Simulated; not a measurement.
# PtSe2Zn2F4, a composed functional: a self-consistent calculation at fixed positions

Program: an electronic-structure code (development build), plane waves with its own PAW datasets. The cell is a stack of two films. It was generated, and needn't be a real material.

## Input

Lengths are in Å, energies in eV and positions fractional. Keys for the starting density, mixing and convergence are left out.

```yaml
crystal:
  lattice:
    - [4.817588, 0.000168, -0.001153]
    - [0.000118, 3.381839, -0.000225]
    - [-0.002042, -0.000568, 8.527638]
  atoms:
    - { symbol: Pt, position: [0.218431, 0.826368, 0.209814] }
    - { symbol: Se, position: [0.454738, 0.320282, 0.056295] }
    - { symbol: Se, position: [0.961524, 0.326221, 0.35159] }
    - { symbol: Zn, position: [0.557378, 0.176995, 0.640448] }
    - { symbol: Zn, position: [0.057157, 0.733526, 0.895361] }
    - { symbol: F, position: [0.842501, 0.174565, 0.789716] }
    - { symbol: F, position: [0.374621, 0.752594, 0.741854] }
    - { symbol: F, position: [0.286242, 0.2428, 0.503733] }
    - { symbol: F, position: [0.753252, 0.712072, 0.566675] }
kpoints:
  mp_grid: { grid: [4, 5, 2], shift: [0.5, 0.5, 0.0] }
magnetization:
  spin_polarized: false
scf:
  occupations: { method: fermi_dirac }
  lower_state_search: "off"
hamiltonian:
  pseudopotentials: { kind: paw }
  xc: { exchange: r2scan, correlation: pbe }
basis:
  ecutwfc: 500
```

## Result

- Free energy: -33380.2078 eV per cell, -3708.9120 eV per atom (its zero depends on the PAW datasets)
- Energy extrapolated to zero smearing: -33380.2060 eV per cell
- Valence electrons: 102
- k-points at the start of the run: 20
- Spin: not polarised

Electrons near each atom are the smooth valence density's integral over a sphere (radii in Å: Pt 1.40, Se 1.40, Zn 1.40, F 0.96). The spheres may overlap, only waves up to 11 Å⁻¹ are summed, and the values aren't ionic charges.

| Atom | Electrons |
|---|---|
| Pt 1 | 17.18 |
| Se 2 | 15.19 |
| Se 3 | 15.02 |
| Zn 4 | 12.31 |
| Zn 5 | 11.00 |
| F 6 | 6.77 |
| F 7 | 6.79 |
| F 8 | 6.78 |
| F 9 | 6.77 |

Long-wave Fourier components of the smooth valence density, as its integral over the cell times exp(-iG·r), in electrons:

| h k l | d, Å | Re | Im |
|---|---|---|---|
| 0 0 1 | 8.528 | -0.58 | -1.64 |
| 1 0 0 | 4.818 | 0.54 | -13.9 |
| 0 0 2 | 4.264 | -6.63 | -5.73 |
| 1 0 -1 | 4.195 | 12.3 | -0.79 |
| 1 0 1 | 4.194 | -18.4 | -22.5 |
| 0 1 0 | 3.382 | -0.10 | -8.66 |
| 1 0 -2 | 3.194 | -6.90 | -30.3 |
| 1 0 2 | 3.192 | -12.7 | 37.2 |
| 0 1 -1 | 3.144 | 2.11 | 4.32 |
| 0 1 1 | 3.143 | -5.49 | 14.6 |
| 0 0 3 | 2.842 | 2.18 | 2.51 |
| 1 1 0 | 2.768 | 8.84 | 8.85 |
| 1 -1 0 | 2.768 | -13.4 | -13.6 |
| 0 1 -2 | 2.650 | -7.84 | -5.27 |

This state isn't known to be the ground state.
